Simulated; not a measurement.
# Mg4Gd2, a composed functional: a self-consistent calculation at fixed positions

Program: an electronic-structure code (development build), plane waves with its own PAW datasets. The cell is disordered. It was generated, and needn't be a real material.

## Input

Lengths are in Å, energies in eV and positions fractional. Keys for the starting density, mixing and convergence are left out.

```yaml
crystal:
  lattice:
    - [5.812958, 0.166707, 1.095812]
    - [1.063352, 6.592416, 1.139252]
    - [0.68307, 0.049863, 4.702109]
  atoms:
    - { symbol: Mg, position: [0.726471, 0.328346, 0.429222] }
    - { symbol: Mg, position: [0.442079, 0.277132, 0.106548] }
    - { symbol: Mg, position: [0.187866, 0.684151, 0.108874] }
    - { symbol: Mg, position: [0.134809, 0.990567, 0.46276] }
    - { symbol: Gd, position: [0.684812, 0.832536, 0.977201] }
    - { symbol: Gd, position: [0.082791, 0.395206, 0.735399] }
kpoints:
  mp_grid: { grid: [3, 3, 4], shift: [0.5, 0.5, 0.5] }
magnetization:
  spin_polarized: false
scf:
  occupations: { method: gaussian, width: 0.0369 }
  lower_state_search: standard
hamiltonian:
  pseudopotentials: { kind: paw }
  xc: { exchange: r2scan, correlation: pbesol }
basis:
  ecutwfc: 500
```

## Result

- Free energy: -26410.5536 eV per cell, -4401.7589 eV per atom (its zero depends on the PAW datasets)
- Energy extrapolated to zero smearing: -26410.5520 eV per cell
- Valence electrons: 76
- k-points at the start of the run: 18
- Spin: not polarised

Electrons near each atom are the smooth valence density's integral over a sphere (radii in Å: Mg 1.40, Gd 1.40). The spheres may overlap, only waves up to 11 Å⁻¹ are summed, and the values aren't ionic charges.

| Atom | Electrons |
|---|---|
| Mg 1 | 8.90 |
| Mg 2 | 9.02 |
| Mg 3 | 8.96 |
| Mg 4 | 8.92 |
| Gd 5 | 15.83 |
| Gd 6 | 15.89 |

Long-wave Fourier components of the smooth valence density, as its integral over the cell times exp(-iG·r), in electrons:

| h k l | d, Å | Re | Im |
|---|---|---|---|
| 0 1 0 | 6.553 | -5.08 | -4.15 |
| 1 0 0 | 5.525 | 6.72 | -2.98 |
| 1 1 0 | 4.602 | -9.44 | 5.13 |
| 0 0 1 | 4.449 | 9.59 | -0.39 |
| 1 0 1 | 4.107 | -13.6 | 15.6 |
| 1 1 1 | 3.950 | -13.1 | -1.34 |
| 0 1 1 | 3.949 | 2.41 | 10.6 |
| 1 -1 0 | 3.926 | -2.66 | 4.24 |
| 0 1 -1 | 3.462 | -3.55 | 21.6 |
| 0 2 0 | 3.276 | -11.5 | 24.5 |
| 1 -1 1 | 3.146 | -13.2 | 12.9 |
| 1 0 -1 | 3.053 | -11.7 | -8.45 |
| 1 2 0 | 3.039 | 1.61 | -7.82 |
| 1 2 1 | 2.943 | -14.3 | 8.75 |

This state isn't known to be the ground state.
